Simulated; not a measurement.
# FeCuF3, a composed functional: a self-consistent calculation at fixed positions

Program: an electronic-structure code (development build), plane waves with its own PAW datasets. The cell is a known structure type with other elements put in, at an estimated volume. It was generated, and needn't be a real material.

## Input

Lengths are in Å, energies in eV and positions fractional. Keys for the starting density, mixing and convergence are left out.

```yaml
crystal:
  lattice:
    - [3.737561, 0.0, 0.0]
    - [0.0, 3.737561, 0.0]
    - [0.0, 0.0, 3.737561]
  atoms:
    - { symbol: Fe, position: [0.5, 0.5, 0.5], spin: 4.0 }
    - { symbol: Cu, position: [0.0, 0.0, 0.0], spin: 1.0 }
    - { symbol: F, position: [0.5, 0.5, 0.0] }
    - { symbol: F, position: [0.0, 0.5, 0.5] }
    - { symbol: F, position: [0.5, 0.0, 0.5] }
kpoints:
  mp_grid: { grid: [3, 3, 3], shift: [0, 0, 0] }
magnetization:
  spin_polarized: true
scf:
  occupations: { method: fermi_dirac }
hamiltonian:
  pseudopotentials: { kind: paw }
  xc:
    exchange: pbe
    correlation: pbe
    exx: { coeff: 0.301, omega: 0.186 }
basis:
  ecutwfc: 420
```

## Result

The hybrid ran on the mesh above. Its free energy and density were then corrected to a 5×5×5 mesh, by adding the change that a PBE run showed between the two meshes.

- Free energy: -13526.6972 eV per cell, -2705.3394 eV per atom (its zero depends on the PAW datasets)
- Valence electrons: 56
- Spin: collinear
- Total spin moment of the cell: about 3.8 μB

Electrons near each atom are the smooth valence density's integral over a sphere (radii in Å: Fe 1.40, Cu 1.40, F 0.96). The spheres may overlap, only waves up to 11 Å⁻¹ are summed, and the values aren't ionic charges. The spin moments are the program's own, from other spheres that don't overlap.

| Atom | Electrons | Spin moment, μB |
|---|---|---|
| Fe 1 | 17.09 | 3.41 |
| Cu 2 | 17.91 | 0.00 |
| F 3 | 6.85 | 0.08 |
| F 4 | 6.85 | 0.09 |
| F 5 | 6.85 | 0.09 |

Long-wave Fourier components of the smooth valence density, as its integral over the cell times exp(-iG·r), in electrons:

| h k l | d, Å | Re | Im |
|---|---|---|---|
| 0 0 1 | 3.738 | -2.72 | 0.00 |
| 0 1 0 | 3.738 | -2.78 | 0.00 |
| 1 0 0 | 3.738 | -2.78 | 0.00 |
| 0 1 1 | 2.643 | 19.3 | 0.00 |
| 0 1 -1 | 2.643 | 19.3 | 0.00 |
| 1 0 1 | 2.643 | 19.3 | 0.00 |
| 1 0 -1 | 2.643 | 19.3 | 0.00 |
| 1 1 0 | 2.643 | 19.2 | 0.00 |
| 1 -1 0 | 2.643 | 19.4 | 0.00 |
| 1 1 1 | 2.158 | 16.3 | 0.00 |
| 1 1 -1 | 2.158 | 16.3 | 0.00 |
| 1 -1 1 | 2.158 | 16.2 | 0.00 |
| 1 -1 -1 | 2.158 | 16.2 | 0.00 |
| 0 0 2 | 1.869 | 30.1 | 0.00 |

This state isn't known to be the ground state.
